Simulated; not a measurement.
# Ag4Lu, PBE: a self-consistent calculation at fixed positions

Program: an electronic-structure code (development build), plane waves with its own PAW datasets. The cell matches entry 2105365 of the Crystallography Open Database, at 1.044 times its volume per atom.

## Input

Lengths are in Å, energies in eV and positions fractional. Keys for the starting density, mixing and convergence are left out.

```yaml
crystal:
  lattice:
    - [0.0, 0.0, 4.218395]
    - [3.383157, -3.383157, 2.109198]
    - [3.383157, 3.383157, -2.109198]
  atoms:
    - { symbol: Ag, position: [0.4, 0.8, 0.6] }
    - { symbol: Ag, position: [0.2, 0.4, 0.8] }
    - { symbol: Ag, position: [0.6, 0.2, 0.4] }
    - { symbol: Ag, position: [0.8, 0.6, 0.2] }
    - { symbol: Lu, position: [0.0, 0.0, 0.0] }
kpoints:
  mp_grid: { grid: [5, 4, 4], shift: [0.0, 0.5, 0.5] }
magnetization:
  spin_polarized: false
scf:
  occupations: { method: fermi_dirac }
  lower_state_search: "off"
hamiltonian:
  pseudopotentials: { kind: paw }
  xc: pbe
basis:
  ecutwfc: 420
```

## Result

- Free energy: -45095.7394 eV per cell, -9019.1479 eV per atom (its zero depends on the PAW datasets)
- Energy extrapolated to zero smearing: -45095.7095 eV per cell
- Valence electrons: 101
- k-points at the start of the run: 40
- Spin: not polarised

Electrons near each atom are the smooth valence density's integral over a sphere (radii in Å: Ag 1.40, Lu 1.40). The spheres may overlap, only waves up to 11 Å⁻¹ are summed, and the values aren't ionic charges.

| Atom | Electrons |
|---|---|
| Ag 1 | 18.08 |
| Ag 2 | 18.08 |
| Ag 3 | 18.08 |
| Ag 4 | 18.08 |
| Lu 5 | 22.85 |

Long-wave Fourier components of the smooth valence density, as its integral over the cell times exp(-iG·r), in electrons:

| h k l | d, Å | Re | Im |
|---|---|---|---|
| 0 0 1 | 4.785 | 5.01 | 0.00 |
| 0 1 0 | 4.785 | 5.01 | 0.00 |
| 1 0 -1 | 3.580 | 4.62 | 0.00 |
| 1 1 0 | 3.580 | 4.62 | 0.00 |
| 1 0 0 | 3.580 | 4.62 | 0.00 |
| 1 1 -1 | 3.580 | 4.62 | 0.00 |
| 0 1 1 | 3.383 | 4.56 | 0.00 |
| 0 1 -1 | 3.383 | 4.56 | 0.00 |
| 1 0 -2 | 2.459 | 4.46 | 0.00 |
| 1 1 1 | 2.459 | 4.47 | 0.00 |
| 1 1 -2 | 2.459 | 57.5 | 0.00 |
| 1 2 0 | 2.459 | 57.5 | 0.00 |
| 1 2 -1 | 2.459 | 4.47 | 0.00 |
| 1 0 1 | 2.459 | 57.5 | 0.00 |

This state isn't known to be the ground state.
